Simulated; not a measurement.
# Ni5Y, a composed functional: a self-consistent calculation at fixed positions

Program: an electronic-structure code (development build), plane waves with its own PAW datasets. The cell matches entry 1538662 of the Crystallography Open Database, at 1.027 times its volume per atom.

## Input

Lengths are in Å, energies in eV and positions fractional. Keys for the starting density, mixing and convergence are left out.

```yaml
crystal:
  lattice:
    - [4.92316099, 0.0, 0.0]
    - [-2.46158049, 4.26357848, 0.0]
    - [0.0, 0.0, 4.01520097]
  atoms:
    - { symbol: Ni, position: [0.5, 0.0, 0.5] }
    - { symbol: Ni, position: [0.5, 0.5, 0.5] }
    - { symbol: Ni, position: [0.0, 0.5, 0.5] }
    - { symbol: Ni, position: [0.3333, 0.6667, 0.0] }
    - { symbol: Ni, position: [0.6666, 0.3333, 0.0] }
    - { symbol: "Y", position: [0.0, 0.0, 0.0] }
kpoints:
  mp_grid: { grid: [4, 4, 5], shift: [0.0, 0.0, 0.5] }
magnetization:
  spin_polarized: false
scf:
  occupations: { method: fermi_dirac }
  lower_state_search: "off"
hamiltonian:
  pseudopotentials: { kind: paw }
  xc: { exchange: { b88: 0.2, slater: 0.8 }, correlation: pbesol }
basis:
  ecutwfc: 420
```

## Result

- Free energy: -32588.1244 eV per cell, -5431.3541 eV per atom (its zero depends on the PAW datasets)
- Energy extrapolated to zero smearing: -32587.9873 eV per cell
- Valence electrons: 101
- k-points at the start of the run: 21
- Spin: not polarised

Electrons near each atom are the smooth valence density's integral over a sphere (radii in Å: Ni 1.38, Y 1.40). The spheres may overlap, only waves up to 11 Å⁻¹ are summed, and the values aren't ionic charges.

| Atom | Electrons |
|---|---|
| Ni 1 | 17.83 |
| Ni 2 | 17.83 |
| Ni 3 | 17.83 |
| Ni 4 | 17.84 |
| Ni 5 | 17.84 |
| Y 6 | 8.89 |

Long-wave Fourier components of the smooth valence density, as its integral over the cell times exp(-iG·r), in electrons:

| h k l | d, Å | Re | Im |
|---|---|---|---|
| 1 0 0 | 4.264 | -23.8 | 0.00 |
| 1 -1 0 | 4.264 | -23.8 | 0.00 |
| 0 1 0 | 4.264 | -23.8 | 0.00 |
| 0 0 1 | 4.015 | -8.23 | 0.00 |
| 1 0 1 | 2.923 | 5.06 | 0.00 |
| 1 0 -1 | 2.923 | 5.06 | 0.00 |
| 1 -1 1 | 2.923 | 5.06 | 0.00 |
| 1 -1 -1 | 2.923 | 5.06 | 0.00 |
| 0 1 1 | 2.923 | 5.07 | 0.00 |
| 0 1 -1 | 2.923 | 5.07 | 0.00 |
| 2 -1 0 | 2.462 | 16.1 | 0.02 |
| 1 1 0 | 2.462 | 16.1 | 0.01 |
| 1 -2 0 | 2.462 | 16.1 | 0.01 |
| 2 0 0 | 2.132 | 25.0 | -0.01 |

This state isn't known to be the ground state.
